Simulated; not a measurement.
# Si4Al, BLYP: a self-consistent calculation at fixed positions

Program: an electronic-structure code (development build), plane waves with its own PAW datasets. The system is an isolated atom, molecule or cluster in a periodic box.

## Input

Lengths are in Å, energies in eV and positions fractional. Keys for the starting density, mixing and convergence are left out.

```yaml
crystal:
  lattice:
    - [13.716338, 0.0, 0.0]
    - [0.0, 13.722161, 0.0]
    - [0.0, 0.0, 11.793877]
  atoms:
    - { symbol: Si, position: [0.583713879, 0.64971224, 0.612621664], spin: 0.2 }
    - { symbol: Si, position: [0.350982671, 0.461482059, 0.601855755], spin: 0.2 }
    - { symbol: Al, position: [0.510126268, 0.511723497, 0.484886784], spin: 0.2 }
    - { symbol: Si, position: [0.43636456, 0.35028776, 0.387378336], spin: 0.2 }
    - { symbol: Si, position: [0.649017329, 0.433542975, 0.611911673], spin: 0.2 }
kpoints:
  mp_grid: { grid: [1, 1, 1], shift: [0.0, 0.0, 0.0] }
magnetization:
  spin_polarized: true
scf:
  occupations: { method: fermi_dirac, width: 0.0897 }
hamiltonian:
  pseudopotentials: { kind: paw }
  xc: blyp
basis:
  ecutwfc: 420
```

## Result

- Free energy: -3089.3823 eV per cell, -617.8765 eV per atom (its zero depends on the PAW datasets)
- Energy extrapolated to zero smearing: -3089.3485 eV per cell
- Valence electrons: 19
- k-points at the start of the run: 1
- Spin: collinear
- Total spin moment of the cell: about 0.9 μB

Electrons near each atom are the smooth valence density's integral over a sphere (radii in Å: Si 1.40, Al 1.40). The spheres may overlap, only waves up to 11 Å⁻¹ are summed, and the values aren't ionic charges. The spin moments are the program's own, from other spheres that don't overlap.

| Atom | Electrons | Spin moment, μB |
|---|---|---|
| Si 1 | 2.68 | 0.14 |
| Si 2 | 2.64 | 0.03 |
| Al 3 | 1.92 | 0.02 |
| Si 4 | 2.65 | 0.18 |
| Si 5 | 2.66 | 0.01 |

Long-wave Fourier components of the smooth valence density, as its integral over the cell times exp(-iG·r), in electrons:

| h k l | d, Å | Re | Im |
|---|---|---|---|
| 0 1 0 | 13.722 | -14.2 | -2.21 |
| 1 0 0 | 13.716 | -13.9 | 0.61 |
| 0 0 1 | 11.794 | -14.0 | 4.32 |
| 1 1 0 | 9.701 | 8.10 | 1.06 |
| 1 -1 0 | 9.701 | 12.2 | -1.55 |
| 0 1 1 | 8.944 | 8.36 | -2.24 |
| 0 1 -1 | 8.944 | 12.8 | 5.34 |
| 1 0 1 | 8.943 | 8.22 | -2.52 |
| 1 0 -1 | 8.943 | 12.4 | 1.85 |
| 1 1 1 | 7.492 | -2.88 | 1.27 |
| 1 1 -1 | 7.492 | -9.56 | -2.88 |
| 1 -1 1 | 7.492 | -10.2 | 2.85 |
| 1 -1 -1 | 7.492 | -7.97 | -0.85 |
| 0 2 0 | 6.861 | 5.05 | 3.37 |

This state isn't known to be the ground state.
